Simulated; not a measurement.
# Na4Br8C2, r2SCAN: a self-consistent calculation at fixed positions

Program: an electronic-structure code (development build), plane waves with its own PAW datasets. The cell is a known structure type with other elements put in, then strained and with its atoms displaced. It was generated, and needn't be a real material.

## Input

Lengths are in Å, energies in eV and positions fractional. Keys for the starting density, mixing and convergence are left out.

```yaml
crystal:
  lattice:
    - [4.030795, -0.039454, -0.036343]
    - [-0.116043, 11.983833, -0.111306]
    - [-0.370411, -0.063796, 7.182553]
  atoms:
    - { symbol: Na, position: [0.513401, 0.193811, 0.401277] }
    - { symbol: Na, position: [0.439102, 0.694131, 0.110384] }
    - { symbol: Na, position: [0.466448, 0.808297, 0.577966] }
    - { symbol: Na, position: [0.488238, 0.337598, 0.909668] }
    - { symbol: Br, position: [0.075424, 0.167962, 0.119381] }
    - { symbol: Br, position: [0.968139, 0.690479, 0.373868] }
    - { symbol: Br, position: [0.965982, 0.792368, 0.871544] }
    - { symbol: Br, position: [0.05467, 0.296855, 0.64316] }
    - { symbol: C, position: [0.969652, 0.013698, 0.979115] }
    - { symbol: C, position: [0.935706, 0.502614, 0.546701] }
    - { symbol: Br, position: [0.430931, 0.961692, 0.229461] }
    - { symbol: Br, position: [0.62775, 0.46732, 0.228502] }
    - { symbol: Br, position: [0.62802, 0.063987, 0.793188] }
    - { symbol: Br, position: [0.483059, 0.541097, 0.768538] }
kpoints:
  mp_grid: { grid: [5, 2, 3], shift: [0.0, 0.0, 0.5] }
magnetization:
  spin_polarized: false
scf:
  occupations: { method: fermi_dirac, width: 0.0153 }
  lower_state_search: "off"
hamiltonian:
  pseudopotentials: { kind: paw }
  xc: r2scan
basis:
  ecutwfc: 500
```

## Result

- Free energy: -28803.3622 eV per cell, -2057.3830 eV per atom (its zero depends on the PAW datasets)
- Energy extrapolated to zero smearing: -28803.3622 eV per cell
- Valence electrons: 100
- k-points at the start of the run: 16
- Spin: not polarised

Electrons near each atom are the smooth valence density's integral over a sphere (radii in Å: Na 1.40, Br 1.40, C 1.06). The spheres may overlap, only waves up to 11 Å⁻¹ are summed, and the values aren't ionic charges.

| Atom | Electrons |
|---|---|
| Na 1 | 8.26 |
| Na 2 | 8.29 |
| Na 3 | 8.24 |
| Na 4 | 8.36 |
| Br 5 | 6.19 |
| Br 6 | 6.10 |
| Br 7 | 6.13 |
| Br 8 | 6.12 |
| C 9 | 3.22 |
| C 10 | 2.86 |
| Br 11 | 6.06 |
| Br 12 | 6.04 |
| Br 13 | 6.19 |
| Br 14 | 5.98 |

Long-wave Fourier components of the smooth valence density, as its integral over the cell times exp(-iG·r), in electrons:

| h k l | d, Å | Re | Im |
|---|---|---|---|
| 0 1 0 | 11.980 | -1.09 | 0.37 |
| 0 0 1 | 7.178 | 3.98 | 0.09 |
| 0 1 -1 | 6.209 | 0.18 | 1.11 |
| 0 1 1 | 6.107 | 4.53 | -3.62 |
| 0 2 0 | 5.990 | -13.0 | -2.90 |
| 0 2 -1 | 4.642 | 16.4 | -0.49 |
| 0 2 1 | 4.557 | -6.01 | 0.09 |
| 1 0 0 | 4.023 | -21.2 | -0.38 |
| 0 3 0 | 3.994 | -1.18 | -7.15 |
| 1 -1 0 | 3.837 | 0.19 | -2.10 |
| 1 1 0 | 3.790 | 3.79 | -1.23 |
| 1 0 -1 | 3.604 | 1.44 | -4.36 |
| 0 0 2 | 3.589 | -0.21 | 0.57 |
| 0 3 -1 | 3.518 | 15.4 | -5.83 |

This state isn't known to be the ground state.
